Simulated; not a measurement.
# Ni8Nd4, PBE +U: a self-consistent calculation at fixed positions

Program: an electronic-structure code (development build), plane waves with its own PAW datasets. The cell is a known structure type with other elements put in, then strained and with its atoms displaced. It was generated, and needn't be a real material.

## Input

Lengths are in Å, energies in eV and positions fractional. Keys for the starting density, mixing and convergence are left out.

```yaml
crystal:
  lattice:
    - [-2.116658, 3.345528, 3.47327]
    - [6.361438, 3.33455, 3.49045]
    - [2.107853, 3.354952, -3.487406]
  atoms:
    - { symbol: Ni, position: [0.115119, 0.088501, 0.906831], spin: 2.0 }
    - { symbol: Ni, position: [0.611072, 0.587895, 0.882881], spin: 2.0 }
    - { symbol: Ni, position: [0.524917, 0.08618, 0.279578], spin: 2.0 }
    - { symbol: Ni, position: [0.053896, 0.596065, 0.287983], spin: 2.0 }
    - { symbol: Ni, position: [0.357773, 0.413541, 0.105656], spin: 2.0 }
    - { symbol: Ni, position: [0.855013, 0.915315, 0.109331], spin: 2.0 }
    - { symbol: Ni, position: [0.974362, 0.416008, 0.735775], spin: 2.0 }
    - { symbol: Ni, position: [0.461955, 0.925758, 0.735014], spin: 2.0 }
    - { symbol: Nd, position: [0.515634, 0.285303, 0.730234], spin: -3.0 }
    - { symbol: Nd, position: [0.013777, 0.779022, 0.736017], spin: -3.0 }
    - { symbol: Nd, position: [0.954013, 0.249862, 0.248975], spin: -3.0 }
    - { symbol: Nd, position: [0.487348, 0.725813, 0.284798], spin: -3.0 }
kpoints:
  mp_grid: { grid: [4, 3, 4], shift: [0.5, 0.0, 0.0] }
magnetization:
  spin_polarized: true
scf:
  occupations: { method: fermi_dirac, width: 0.0312 }
hamiltonian:
  pseudopotentials: { kind: paw }
  xc: pbe
  hubbard:
    sites:
      - { species: Nd, l: f, u_eff: 4.97 }
      - { species: Ni, l: d, u_eff: 4.4 }
    projectors: all-electron-ortho-atomic
basis:
  ecutwfc: 420
```

## Result

- Free energy: -76024.6364 eV per cell, -6335.3864 eV per atom (its zero depends on the PAW datasets)
- Energy extrapolated to zero smearing: -76024.6248 eV per cell
- Valence electrons: 200
- k-points at the start of the run: 24
- Spin: collinear
- Total spin moment of the cell: about -11.3 μB

Electrons near each atom are the smooth valence density's integral over a sphere (radii in Å: Ni 1.38, Nd 1.40). The spheres may overlap, only waves up to 11 Å⁻¹ are summed, and the values aren't ionic charges. The spin moments are the program's own, from other spheres that don't overlap.

| Atom | Electrons | Spin moment, μB |
|---|---|---|
| Ni 1 | 17.88 | 0.05 |
| Ni 2 | 17.89 | 0.05 |
| Ni 3 | 17.69 | 0.82 |
| Ni 4 | 17.84 | 0.10 |
| Ni 5 | 17.97 | 0.14 |
| Ni 6 | 17.95 | 0.07 |
| Ni 7 | 17.89 | 0.07 |
| Ni 8 | 17.79 | 0.17 |
| Nd 9 | 11.62 | -2.99 |
| Nd 10 | 11.57 | -2.98 |
| Nd 11 | 11.64 | -2.98 |
| Nd 12 | 11.59 | -2.99 |

Long-wave Fourier components of the smooth valence density, as the integral over the cell of the density times exp(-iG·r), in electrons:

| h k l | d, Å | Re | Im |
|---|---|---|---|
| 0 1 0 | 7.257 | -1.17 | -0.27 |
| 1 0 0 | 4.915 | -1.27 | -2.02 |
| 0 1 1 | 4.915 | 2.29 | -4.59 |
| 0 0 1 | 4.840 | 36.6 | 0.38 |
| 1 1 0 | 4.820 | -21.5 | 3.68 |
| 1 0 -1 | 4.067 | 2.70 | 0.26 |
| 0 2 0 | 3.628 | 25.3 | 1.37 |
| 1 -1 -1 | 3.615 | 30.0 | 2.51 |
| 1 -1 0 | 3.587 | 0.77 | 4.94 |
| 0 2 1 | 3.578 | -6.43 | 6.97 |
| 0 1 -1 | 3.493 | 1.50 | -1.89 |
| 1 1 -1 | 3.485 | -30.0 | -2.63 |
| 1 2 0 | 3.478 | -5.95 | -0.43 |
| 1 1 1 | 3.350 | 60.3 | -1.62 |

This state isn't known to be the ground state. An open f shell has many self-consistent states, and a run often ends in a higher one.
